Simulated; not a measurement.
# NiI3, PBEsol: a self-consistent calculation at fixed positions

Program: an electronic-structure code (development build), plane waves with its own PAW datasets. The cell is a known structure type with other elements put in, at an estimated volume. It was generated, and needn't be a real material.

## Input

Lengths are in Å, energies in eV and positions fractional. Keys for the starting density, mixing and convergence are left out.

```yaml
crystal:
  lattice:
    - [5.658046, 0.0, 0.0]
    - [0.0, 5.658046, 0.0]
    - [0.0, 0.0, 5.658046]
  atoms:
    - { symbol: Ni, position: [0.0, 0.0, 0.0] }
    - { symbol: I, position: [0.5, 0.0, 0.0] }
    - { symbol: I, position: [0.0, 0.5, 0.0] }
    - { symbol: I, position: [0.0, 0.0, 0.5] }
kpoints:
  mp_grid: { grid: [3, 3, 3], shift: [0.0, 0.0, 0.0] }
magnetization:
  spin_polarized: false
scf:
  occupations: { method: methfessel_paxton, width: 0.0332 }
  lower_state_search: "off"
hamiltonian:
  pseudopotentials: { kind: paw }
  xc: pbesol
basis:
  ecutwfc: 420
```

## Result

- Free energy: -28100.6324 eV per cell, -7025.1581 eV per atom (its zero depends on the PAW datasets)
- Energy extrapolated to zero smearing: -28100.6318 eV per cell
- Valence electrons: 69
- k-points at the start of the run: 4
- Spin: not polarised

Electrons near each atom are the smooth valence density's integral over a sphere (radii in Å: Ni 1.38, I 1.40). The spheres may overlap, only waves up to 11 Å⁻¹ are summed, and the values aren't ionic charges.

| Atom | Electrons |
|---|---|
| Ni 1 | 17.13 |
| I 2 | 14.95 |
| I 3 | 14.95 |
| I 4 | 14.95 |

Long-wave Fourier components of the smooth valence density, as its integral over the cell times exp(-iG·r), in electrons:

| h k l | d, Å | Re | Im |
|---|---|---|---|
| 0 0 1 | 5.658 | 30.6 | 0.00 |
| 0 1 0 | 5.658 | 30.6 | 0.00 |
| 1 0 0 | 5.658 | 30.6 | 0.00 |
| 0 1 1 | 4.001 | 2.71 | 0.00 |
| 0 1 -1 | 4.001 | 2.71 | 0.00 |
| 1 0 1 | 4.001 | 2.71 | 0.00 |
| 1 0 -1 | 4.001 | 2.71 | 0.00 |
| 1 1 0 | 4.001 | 2.71 | 0.00 |
| 1 -1 0 | 4.001 | 2.71 | 0.00 |
| 1 1 1 | 3.267 | -18.3 | 0.00 |
| 1 1 -1 | 3.267 | -18.3 | 0.00 |
| 1 -1 1 | 3.267 | -18.3 | 0.00 |
| 1 -1 -1 | 3.267 | -18.3 | 0.00 |
| 0 0 2 | 2.829 | 41.8 | 0.00 |

This state isn't known to be the ground state.
